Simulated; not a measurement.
# Ba3Cu2N8, r2SCAN: a self-consistent calculation at fixed positions

Program: an electronic-structure code (development build), plane waves with its own PAW datasets. The cell is a known structure type with other elements put in, at an estimated volume. It was generated, and needn't be a real material.

## Input

Lengths are in Å, energies in eV and positions fractional. Keys for the starting density, mixing and convergence are left out.

```yaml
crystal:
  lattice:
    - [5.84563912, 0.0, 0.0]
    - [-2.92282007, 5.06248439, 0.0]
    - [-2.92282007, 1.68749784, 7.31681542]
  atoms:
    - { symbol: Ba, position: [0.0, 0.0, 0.0] }
    - { symbol: Cu, position: [0.40708, 0.59292, 0.22124] }
    - { symbol: Cu, position: [0.59292, 0.40708, 0.77876] }
    - { symbol: Ba, position: [0.20692, 0.79308, 0.62076] }
    - { symbol: Ba, position: [0.79308, 0.20692, 0.37924] }
    - { symbol: "N", position: [0.72713, 0.75812, 0.69614] }
    - { symbol: "N", position: [0.24188, 0.27287, 0.69614] }
    - { symbol: "N", position: [0.72713, 0.27287, 0.69614] }
    - { symbol: "N", position: [0.75812, 0.72713, 0.30386] }
    - { symbol: "N", position: [0.27287, 0.24188, 0.30386] }
    - { symbol: "N", position: [0.27287, 0.72713, 0.30386] }
    - { symbol: "N", position: [0.32914, 0.67086, 0.98742] }
    - { symbol: "N", position: [0.67086, 0.32914, 0.01258] }
kpoints:
  mp_grid: { grid: [4, 4, 3], shift: [0.5, 0.5, 0.5] }
magnetization:
  spin_polarized: false
scf:
  occupations: { method: fermi_dirac, width: 0.0105 }
  lower_state_search: "off"
hamiltonian:
  pseudopotentials: { kind: paw }
  xc: r2scan
basis:
  ecutwfc: 500
```

## Result

- Free energy: -34218.4370 eV per cell, -2632.1875 eV per atom (its zero depends on the PAW datasets)
- Energy extrapolated to zero smearing: -34218.4317 eV per cell
- Valence electrons: 108
- k-points at the start of the run: 16
- Spin: not polarised

Electrons near each atom are the smooth valence density's integral over a sphere (radii in Å: Ba 1.40, Cu 1.40, N 1.02). The spheres may overlap, only waves up to 11 Å⁻¹ are summed, and the values aren't ionic charges.

| Atom | Electrons |
|---|---|
| Ba 1 | 7.40 |
| Cu 2 | 20.59 |
| Cu 3 | 20.59 |
| Ba 4 | 7.37 |
| Ba 5 | 7.37 |
| N 6 | 4.63 |
| N 7 | 4.63 |
| N 8 | 4.62 |
| N 9 | 4.63 |
| N 10 | 4.63 |
| N 11 | 4.62 |
| N 12 | 4.61 |
| N 13 | 4.61 |

Long-wave Fourier components of the smooth valence density, as its integral over the cell times exp(-iG·r), in electrons:

| h k l | d, Å | Re | Im |
|---|---|---|---|
| 0 0 1 | 7.317 | 2.78 | 0.00 |
| 1 0 0 | 4.933 | -24.5 | 0.00 |
| 1 -1 -1 | 4.933 | -24.5 | 0.00 |
| 0 1 0 | 4.933 | -24.5 | 0.00 |
| 0 1 1 | 4.597 | 12.6 | 0.00 |
| 1 0 -1 | 4.597 | 12.6 | 0.00 |
| 1 -1 0 | 4.597 | 12.6 | 0.00 |
| 1 0 1 | 3.721 | -22.0 | 0.00 |
| 0 1 -1 | 3.721 | -22.0 | 0.00 |
| 1 -1 -2 | 3.721 | -22.0 | 0.00 |
| 0 0 2 | 3.658 | -34.2 | 0.00 |
| 0 1 2 | 3.317 | 33.4 | 0.00 |
| 1 0 -2 | 3.317 | 33.4 | 0.00 |
| 1 -1 1 | 3.317 | 33.4 | 0.00 |

This state isn't known to be the ground state.
